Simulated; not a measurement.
# Rb4Se4Co2S, r2SCAN: a self-consistent calculation at fixed positions

Program: an electronic-structure code (development build), plane waves with its own PAW datasets. The cell is a crystal's, with a point defect. It was generated, and needn't be a real material.

## Input

Lengths are in Å, energies in eV and positions fractional. Keys for the starting density, mixing and convergence are left out.

```yaml
crystal:
  lattice:
    - [-0.00421, 0.003507, 6.640206]
    - [7.426358, 0.000133, -0.004708]
    - [3.715408, 6.920252, -3.318799]
  atoms:
    - { symbol: Rb, position: [0.119694, 0.229224, 0.258073] }
    - { symbol: Rb, position: [0.826838, 0.845044, 0.656367] }
    - { symbol: Rb, position: [0.34513, 0.471924, 0.665042] }
    - { symbol: Rb, position: [0.626553, 0.459413, 0.282959] }
    - { symbol: Se, position: [0.870817, 0.263049, 0.800155] }
    - { symbol: Se, position: [0.069352, 0.729872, 0.179638] }
    - { symbol: Se, position: [0.582452, 0.072208, 0.199175] }
    - { symbol: Se, position: [0.440693, 0.935418, 0.802898] }
    - { symbol: Co, position: [0.296032, 0.984072, 0.018574] }
    - { symbol: Co, position: [0.804108, 0.968198, 0.021821] }
    - { symbol: S, position: [0.597222, 0.163514, 0.634309] }
kpoints:
  mp_grid: { grid: [3, 3, 3], shift: [0.5, 0.5, 0.0] }
magnetization:
  spin_polarized: false
scf:
  occupations: { method: fermi_dirac, width: 0.0116 }
  lower_state_search: "off"
hamiltonian:
  pseudopotentials: { kind: paw }
  xc: r2scan
total_charge: -1
basis:
  ecutwfc: 500
```

## Result

- Free energy: -46189.3857 eV per cell, -4199.0351 eV per atom (its zero depends on the PAW datasets)
- Energy extrapolated to zero smearing: -46189.3831 eV per cell
- Valence electrons: 141
- k-points at the start of the run: 14
- Spin: not polarised

Electrons near each atom are the smooth valence density's integral over a sphere (radii in Å: Rb 1.40, Se 1.40, Co 1.39, S 1.32). The spheres may overlap, only waves up to 11 Å⁻¹ are summed, and the values aren't ionic charges.

| Atom | Electrons |
|---|---|
| Rb 1 | 7.48 |
| Rb 2 | 7.55 |
| Rb 3 | 7.50 |
| Rb 4 | 7.52 |
| Se 5 | 15.24 |
| Se 6 | 15.39 |
| Se 7 | 15.15 |
| Se 8 | 15.19 |
| Co 9 | 16.44 |
| Co 10 | 16.97 |
| S 11 | 5.68 |

Long-wave Fourier components of the smooth valence density, as its integral over the cell times exp(-iG·r), in electrons:

| h k l | d, Å | Re | Im |
|---|---|---|---|
| 0 0 1 | 6.922 | 38.9 | -1.90 |
| 0 1 1 | 6.544 | 45.9 | 9.12 |
| 0 1 0 | 6.544 | 48.5 | -4.60 |
| 1 0 0 | 5.990 | -6.80 | 9.46 |
| 1 0 -1 | 5.985 | 10.4 | 4.99 |
| 1 -1 -1 | 4.953 | 5.45 | 2.09 |
| 1 1 0 | 4.947 | -3.30 | 12.4 |
| 1 -1 0 | 4.029 | -27.2 | -0.84 |
| 1 -1 -2 | 4.027 | 32.4 | 2.34 |
| 1 1 1 | 4.026 | 18.1 | -3.07 |
| 1 1 -1 | 4.023 | -22.7 | -5.82 |
| 0 1 2 | 3.920 | 28.8 | 4.31 |
| 0 1 -1 | 3.920 | 28.1 | 5.45 |
| 1 0 1 | 3.791 | -0.69 | -7.40 |

This state isn't known to be the ground state.
